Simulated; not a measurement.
# Cu4Zn4, a composed functional: a self-consistent calculation at fixed positions

Program: an electronic-structure code (development build), plane waves with its own PAW datasets. The cell is strained, with displaced atoms. It was generated, and needn't be a real material.

## Input

Lengths are in Å, energies in eV and positions fractional. Keys for the starting density, mixing and convergence are left out.

```yaml
crystal:
  lattice:
    - [2.882086, 2.938615, -2.890602]
    - [-2.945594, 2.920865, 2.809344]
    - [2.923399, -0.072383, 2.859533]
  atoms:
    - { symbol: Cu, position: [0.99527, 0.005881, 0.007614] }
    - { symbol: Cu, position: [0.492332, 0.513663, 0.992418] }
    - { symbol: Cu, position: [0.749486, 0.253673, 0.520653] }
    - { symbol: Cu, position: [0.255966, 0.756082, 0.510035] }
    - { symbol: Zn, position: [0.252475, 0.231978, 0.489874] }
    - { symbol: Zn, position: [0.752366, 0.744261, 0.479013] }
    - { symbol: Zn, position: [0.494184, 0.995861, 0.027971] }
    - { symbol: Zn, position: [0.014922, 0.526543, 0.002575] }
kpoints:
  mp_grid: { grid: [4, 4, 5], shift: [0.0, 0.5, 0.5] }
magnetization:
  spin_polarized: false
scf:
  occupations: { method: fermi_dirac, width: 0.0531 }
  lower_state_search: "off"
hamiltonian:
  pseudopotentials: { kind: paw }
  xc: { exchange: { rpw86: 0.2, b88: 0.8 }, correlation: lda }
basis:
  ecutwfc: 420
```

## Result

- Free energy: -40139.3692 eV per cell, -5017.4211 eV per atom (its zero depends on the PAW datasets)
- Energy extrapolated to zero smearing: -40139.3606 eV per cell
- Valence electrons: 124
- k-points at the start of the run: 40
- Spin: not polarised

Electrons near each atom are the smooth valence density's integral over a sphere (radii in Å: Cu 1.40, Zn 1.40). The spheres may overlap, only waves up to 11 Å⁻¹ are summed, and the values aren't ionic charges.

| Atom | Electrons |
|---|---|
| Cu 1 | 18.81 |
| Cu 2 | 18.81 |
| Cu 3 | 18.77 |
| Cu 4 | 18.85 |
| Zn 5 | 11.67 |
| Zn 6 | 11.65 |
| Zn 7 | 11.67 |
| Zn 8 | 11.64 |

Long-wave Fourier components of the smooth valence density, as its integral over the cell times exp(-iG·r), in electrons:

| h k l | d, Å | Re | Im |
|---|---|---|---|
| 1 0 0 | 4.767 | -0.72 | -1.63 |
| 0 1 0 | 4.745 | 1.23 | 2.84 |
| 0 0 1 | 4.087 | 0.09 | -0.63 |
| 1 -1 0 | 4.075 | -0.25 | 0.27 |
| 0 1 -1 | 3.162 | -2.44 | 5.18 |
| 1 0 -1 | 3.127 | 1.14 | -1.16 |
| 1 0 1 | 3.079 | 0.31 | -1.35 |
| 0 1 1 | 3.035 | 0.68 | -0.51 |
| 1 1 0 | 2.928 | 24.7 | -1.40 |
| 1 -1 1 | 2.918 | 24.2 | 1.27 |
| 1 -1 -1 | 2.854 | 24.3 | 6.84 |
| 2 -1 0 | 2.469 | 0.44 | -0.56 |
| 1 -2 0 | 2.460 | 1.32 | 0.19 |
| 1 1 -1 | 2.421 | 0.41 | -2.36 |

This state isn't known to be the ground state.
